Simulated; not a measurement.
# Pt, r2SCAN: a self-consistent calculation at fixed positions

Program: an electronic-structure code (development build), plane waves with its own PAW datasets. The system is an isolated atom, molecule or cluster in a periodic box.

## Input

Lengths are in Å, energies in eV and positions fractional. Keys for the starting density, mixing and convergence are left out.

```yaml
crystal:
  lattice:
    - [9.423302, 0.0, 0.0]
    - [0.0, 11.2853, 0.0]
    - [0.0, 0.0, 10.991517]
  atoms:
    - { symbol: Pt, position: [0.337758, 0.845421, 0.933768] }
kpoints:
  mp_grid: { grid: [1, 1, 1], shift: [0.0, 0.0, 0.0] }
magnetization:
  spin_polarized: false
scf:
  occupations: { method: gaussian, width: 0.1422 }
  lower_state_search: "off"
hamiltonian:
  pseudopotentials: { kind: paw }
  xc: r2scan
basis:
  ecutwfc: 500
```

## Result

- Free energy: -12530.3546 eV per cell, -12530.3546 eV per atom (its zero depends on the PAW datasets)
- Energy extrapolated to zero smearing: -12530.2733 eV per cell
- Valence electrons: 18
- k-points at the start of the run: 1
- Spin: not polarised

Electrons near each atom are the smooth valence density's integral over a sphere (radii in Å: Pt 1.40). The spheres may overlap, only waves up to 11 Å⁻¹ are summed, and the values aren't ionic charges.

| Atom | Electrons |
|---|---|
| Pt 1 | 16.59 |

Long-wave Fourier components of the smooth valence density, as its integral over the cell times exp(-iG·r), in electrons:

| h k l | d, Å | Re | Im |
|---|---|---|---|
| 0 1 0 | 11.285 | 9.77 | 14.3 |
| 0 0 1 | 10.992 | 15.8 | 6.98 |
| 1 0 0 | 9.423 | -8.92 | -14.5 |
| 0 1 1 | 7.874 | 3.03 | 16.3 |
| 0 1 -1 | 7.874 | 14.1 | 8.76 |
| 1 1 0 | 7.233 | 6.68 | -15.0 |
| 1 -1 0 | 7.233 | -16.4 | -0.79 |
| 1 0 1 | 7.154 | -2.20 | -16.2 |
| 1 0 -1 | 7.154 | -13.5 | -9.27 |
| 1 1 1 | 6.042 | 11.7 | -10.6 |
| 1 1 -1 | 6.042 | 0.06 | -15.8 |
| 1 -1 1 | 6.042 | -14.1 | -7.05 |
| 1 -1 -1 | 6.042 | -14.7 | 5.67 |
| 0 2 0 | 5.643 | -5.62 | 14.4 |

This state isn't known to be the ground state.
